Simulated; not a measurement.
# Ca2Al2F10, r2SCAN: a self-consistent calculation at fixed positions

Program: an electronic-structure code (development build), plane waves with its own PAW datasets. The cell is strained, with displaced atoms. It was generated, and needn't be a real material.

## Input

Lengths are in Å, energies in eV and positions fractional. Keys for the starting density, mixing and convergence are left out.

```yaml
crystal:
  lattice:
    - [4.400532, 3.131813, 0.024467]
    - [4.360115, -3.076072, -0.06658]
    - [3.160024, -0.076065, -6.529977]
  atoms:
    - { symbol: Ca, position: [0.569255, 0.461133, 0.736241] }
    - { symbol: Ca, position: [0.457786, 0.542868, 0.240244] }
    - { symbol: Al, position: [0.997963, 0.976555, 0.986125] }
    - { symbol: Al, position: [0.00106, 0.004095, 0.490454] }
    - { symbol: F, position: [0.932098, 0.059291, 0.761916] }
    - { symbol: F, position: [0.053466, 0.938482, 0.265847] }
    - { symbol: F, position: [0.737493, 0.292307, 0.01406] }
    - { symbol: F, position: [0.709472, 0.24267, 0.484038] }
    - { symbol: F, position: [0.268462, 0.710197, 0.988498] }
    - { symbol: F, position: [0.277375, 0.758752, 0.548983] }
    - { symbol: F, position: [0.752016, 0.802066, 0.10117] }
    - { symbol: F, position: [0.198428, 0.257298, 0.398765] }
    - { symbol: F, position: [0.25341, 0.199324, 0.876649] }
    - { symbol: F, position: [0.764867, 0.776319, 0.625197] }
kpoints:
  mp_grid: { grid: [4, 4, 3], shift: [0.0, 0.0, 0.0] }
magnetization:
  spin_polarized: false
scf:
  occupations: { method: tetrahedron }
  lower_state_search: "off"
hamiltonian:
  pseudopotentials: { kind: paw }
  xc: r2scan
basis:
  ecutwfc: 500
```

## Result

- Free energy: -12847.4686 eV per cell, -917.6763 eV per atom (its zero depends on the PAW datasets)
- Valence electrons: 96
- k-points at the start of the run: 26
- Spin: not polarised

Electrons near each atom are the smooth valence density's integral over a sphere (radii in Å: Ca 1.40, Al 1.40, F 0.96). The spheres may overlap, only waves up to 11 Å⁻¹ are summed, and the values aren't ionic charges.

| Atom | Electrons |
|---|---|
| Ca 1 | 8.66 |
| Ca 2 | 8.58 |
| Al 3 | 5.61 |
| Al 4 | 5.65 |
| F 5 | 6.90 |
| F 6 | 6.85 |
| F 7 | 6.82 |
| F 8 | 6.87 |
| F 9 | 6.87 |
| F 10 | 6.85 |
| F 11 | 6.85 |
| F 12 | 6.82 |
| F 13 | 6.78 |
| F 14 | 6.83 |

Long-wave Fourier components of the smooth valence density, as its integral over the cell times exp(-iG·r), in electrons:

| h k l | d, Å | Re | Im |
|---|---|---|---|
| 0 0 1 | 6.513 | 0.00 | 2.88 |
| 1 0 0 | 4.931 | -0.82 | 1.96 |
| 0 1 0 | 4.815 | 2.37 | 0.26 |
| 0 1 1 | 4.561 | 3.10 | 2.78 |
| 1 0 1 | 4.519 | -6.67 | 0.00 |
| 1 1 1 | 4.309 | 2.40 | -0.29 |
| 1 1 0 | 3.933 | 27.6 | -0.30 |
| 1 0 -1 | 3.526 | 4.58 | 1.69 |
| 0 1 -1 | 3.423 | -5.02 | 0.16 |
| 1 1 2 | 3.329 | 0.72 | -0.92 |
| 0 0 2 | 3.256 | 3.14 | -1.93 |
| 0 1 2 | 3.160 | 24.1 | 1.25 |
| 1 -1 0 | 3.103 | 18.3 | 1.46 |
| 1 0 2 | 3.101 | 18.1 | 4.25 |

This state isn't known to be the ground state.
